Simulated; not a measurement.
# Te6Rb2Sc, r2SCAN: a self-consistent calculation at fixed positions

Program: an electronic-structure code (development build), plane waves with its own PAW datasets. The cell is a known structure type with other elements put in, then strained and with its atoms displaced. It was generated, and needn't be a real material.

## Input

Lengths are in Å, energies in eV and positions fractional. Keys for the starting density, mixing and convergence are left out.

```yaml
crystal:
  lattice:
    - [4.110721, 7.098025, 0.07505]
    - [-4.051941, 7.064088, 0.001676]
    - [0.041025, 0.024768, 4.596056]
  atoms:
    - { symbol: Te, position: [0.245555, 0.765403, 0.489959] }
    - { symbol: Te, position: [0.78349, 0.992164, 0.494824] }
    - { symbol: Te, position: [0.997909, 0.212674, 0.521673] }
    - { symbol: Rb, position: [0.350628, 0.346713, 0.539623] }
    - { symbol: Rb, position: [0.677173, 0.686585, 0.494487] }
    - { symbol: Te, position: [0.659365, 0.353984, 0.99256] }
    - { symbol: Te, position: [0.365893, 0.996296, 0.002434] }
    - { symbol: Te, position: [0.991966, 0.625189, 0.048678] }
    - { symbol: Sc, position: [0.016873, 0.978176, 0.962111] }
kpoints:
  mp_grid: { grid: [3, 3, 4], shift: [0.5, 0.0, 0.5] }
magnetization:
  spin_polarized: false
scf:
  occupations: { method: gaussian, width: 0.0949 }
  lower_state_search: "off"
hamiltonian:
  pseudopotentials: { kind: paw }
  xc: r2scan
basis:
  ecutwfc: 500
```

## Result

- Free energy: -50668.1843 eV per cell, -5629.7983 eV per atom (its zero depends on the PAW datasets)
- Energy extrapolated to zero smearing: -50668.1627 eV per cell
- Valence electrons: 125
- k-points at the start of the run: 18
- Spin: not polarised

Electrons near each atom are the smooth valence density's integral over a sphere (radii in Å: Te 1.40, Rb 1.40, Sc 1.40). The spheres may overlap, only waves up to 11 Å⁻¹ are summed, and the values aren't ionic charges.

| Atom | Electrons |
|---|---|
| Te 1 | 14.14 |
| Te 2 | 14.12 |
| Te 3 | 14.07 |
| Rb 4 | 7.56 |
| Rb 5 | 7.60 |
| Te 6 | 14.08 |
| Te 7 | 14.08 |
| Te 8 | 14.10 |
| Sc 9 | 9.66 |

Long-wave Fourier components of the smooth valence density, as its integral over the cell times exp(-iG·r), in electrons:

| h k l | d, Å | Re | Im |
|---|---|---|---|
| 1 0 0 | 7.096 | 16.5 | 1.62 |
| 1 1 0 | 7.081 | 16.6 | -1.47 |
| 0 1 0 | 7.046 | 16.8 | 2.29 |
| 0 0 1 | 4.595 | -4.33 | 0.47 |
| 2 1 0 | 4.101 | -5.78 | 6.96 |
| 1 -1 0 | 4.081 | -6.96 | -8.77 |
| 1 2 0 | 4.072 | -3.21 | -13.7 |
| 1 0 1 | 3.894 | -3.20 | -0.76 |
| 1 1 1 | 3.874 | -4.75 | 1.81 |
| 0 1 -1 | 3.867 | -11.8 | -4.67 |
| 1 1 -1 | 3.836 | -9.79 | -6.83 |
| 0 1 1 | 3.832 | 0.30 | 1.30 |
| 1 0 -1 | 3.821 | -4.50 | 1.35 |
| 2 0 0 | 3.548 | -2.33 | 5.31 |

This state isn't known to be the ground state.
